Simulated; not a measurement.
# Cs3In2Br2O5, a composed functional: a self-consistent calculation at fixed positions

Program: an electronic-structure code (development build), plane waves with its own PAW datasets. The cell is a known structure type with other elements put in, then strained and with its atoms displaced. It was generated, and needn't be a real material.

## Input

Lengths are in Å, energies in eV and positions fractional. Keys for the starting density, mixing and convergence are left out.

```yaml
crystal:
  lattice:
    - [0.003999, 4.348262, 0.006519]
    - [4.350168, 0.003999, -0.009277]
    - [2.205271, 2.156321, -13.223442]
  atoms:
    - { symbol: Cs, position: [0.501653, 0.492077, 0.005548] }
    - { symbol: Cs, position: [0.352241, 0.363401, 0.306981] }
    - { symbol: Cs, position: [0.645721, 0.677489, 0.685966] }
    - { symbol: In, position: [0.086864, 0.066317, 0.845641] }
    - { symbol: In, position: [0.90717, 0.90884, 0.154513] }
    - { symbol: Br, position: [0.197049, 0.193779, 0.587292] }
    - { symbol: Br, position: [0.801366, 0.785456, 0.409905] }
    - { symbol: O, position: [0.579539, 0.105062, 0.818837] }
    - { symbol: O, position: [0.093623, 0.585459, 0.816801] }
    - { symbol: O, position: [0.40773, 0.933096, 0.171044] }
    - { symbol: O, position: [0.921752, 0.42288, 0.182985] }
    - { symbol: O, position: [0.994284, 0.981909, 0.000843] }
kpoints:
  mp_grid: { grid: [4, 4, 2], shift: [0.0, 0.5, 0.5] }
magnetization:
  spin_polarized: false
scf:
  occupations: { method: fermi_dirac }
  lower_state_search: "off"
hamiltonian:
  pseudopotentials: { kind: paw }
  xc: { exchange: rpw86, correlation: pbe }
basis:
  ecutwfc: 420
```

## Result

- Free energy: -36969.1842 eV per cell, -3080.7654 eV per atom (its zero depends on the PAW datasets)
- Energy extrapolated to zero smearing: -36968.9110 eV per cell
- Valence electrons: 97
- k-points at the start of the run: 16
- Spin: not polarised

Electrons near each atom are the smooth valence density's integral over a sphere (radii in Å: Cs 1.40, In 1.40, Br 1.40, O 0.95). The spheres may overlap, only waves up to 11 Å⁻¹ are summed, and the values aren't ionic charges.

| Atom | Electrons |
|---|---|
| Cs 1 | 6.72 |
| Cs 2 | 6.74 |
| Cs 3 | 6.73 |
| In 4 | 11.52 |
| In 5 | 11.58 |
| Br 6 | 5.97 |
| Br 7 | 5.97 |
| O 8 | 5.53 |
| O 9 | 5.52 |
| O 10 | 5.55 |
| O 11 | 5.55 |
| O 12 | 5.64 |

Long-wave Fourier components of the smooth valence density, as its integral over the cell times exp(-iG·r), in electrons:

| h k l | d, Å | Re | Im |
|---|---|---|---|
| 0 0 1 | 13.222 | 21.0 | -0.40 |
| 0 0 2 | 6.611 | -14.8 | -1.34 |
| 0 0 3 | 4.407 | -18.3 | -0.97 |
| 0 1 1 | 4.295 | 14.0 | 2.02 |
| 1 0 0 | 4.293 | 13.0 | -0.28 |
| 0 1 0 | 4.290 | 13.6 | 1.69 |
| 1 0 1 | 4.289 | 14.2 | -0.47 |
| 0 1 2 | 3.908 | 6.80 | -0.46 |
| 1 0 -1 | 3.904 | 3.18 | 0.06 |
| 1 0 2 | 3.895 | 6.31 | 1.07 |
| 0 1 -1 | 3.894 | 5.28 | -1.21 |
| 0 1 3 | 3.367 | -4.98 | 0.42 |
| 1 0 -2 | 3.364 | -6.20 | -0.07 |
| 1 0 3 | 3.354 | -5.53 | 2.06 |

This state isn't known to be the ground state.
